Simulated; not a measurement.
# Ir2, r2SCAN: a self-consistent calculation at fixed positions

Program: an electronic-structure code (development build), plane waves with its own PAW datasets. The system is an isolated atom, molecule or cluster in a periodic box.

## Input

Lengths are in Å, energies in eV and positions fractional. Keys for the starting density, mixing and convergence are left out.

```yaml
crystal:
  lattice:
    - [9.868928, 0.0, 0.0]
    - [0.0, 13.961299, 0.0]
    - [0.0, 0.0, 11.371599]
  atoms:
    - { symbol: Ir, position: [0.216172, 0.505938, 0.607484] }
    - { symbol: Ir, position: [0.224368, 0.319021, 0.575918] }
kpoints:
  mp_grid: { grid: [1, 1, 1], shift: [0.0, 0.0, 0.0] }
magnetization:
  spin_polarized: false
scf:
  occupations: { method: fermi_dirac }
  lower_state_search: "off"
hamiltonian:
  pseudopotentials: { kind: paw }
  xc: r2scan
basis:
  ecutwfc: 500
```

## Result

- Free energy: -23884.2282 eV per cell, -11942.1141 eV per atom (its zero depends on the PAW datasets)
- Energy extrapolated to zero smearing: -23883.9317 eV per cell
- Valence electrons: 34
- k-points at the start of the run: 1
- Spin: not polarised

Electrons near each atom are the smooth valence density's integral over a sphere (radii in Å: Ir 1.40). The spheres may overlap, only waves up to 11 Å⁻¹ are summed, and the values aren't ionic charges.

| Atom | Electrons |
|---|---|
| Ir 1 | 15.40 |
| Ir 2 | 15.40 |

Long-wave Fourier components of the smooth valence density, as its integral over the cell times exp(-iG·r), in electrons:

| h k l | d, Å | Re | Im |
|---|---|---|---|
| 0 1 0 | 13.961 | -23.6 | -14.5 |
| 0 0 1 | 11.372 | -27.1 | 17.6 |
| 1 0 0 | 9.869 | 5.95 | -31.5 |
| 0 1 1 | 8.817 | 24.7 | -0.65 |
| 0 1 -1 | 8.817 | 12.1 | 25.3 |
| 1 1 0 | 8.059 | -17.9 | 19.7 |
| 1 -1 0 | 8.059 | 9.13 | 24.0 |
| 1 0 1 | 7.453 | 11.6 | 28.3 |
| 1 0 -1 | 7.453 | -21.1 | 22.0 |
| 0 2 0 | 6.981 | 5.57 | 10.9 |
| 1 1 1 | 6.575 | 3.81 | -23.5 |
| 1 1 -1 | 6.575 | 26.0 | -6.85 |
| 1 -1 1 | 6.575 | -21.1 | -15.4 |
| 1 -1 -1 | 6.575 | 4.84 | -22.4 |

This state isn't known to be the ground state.
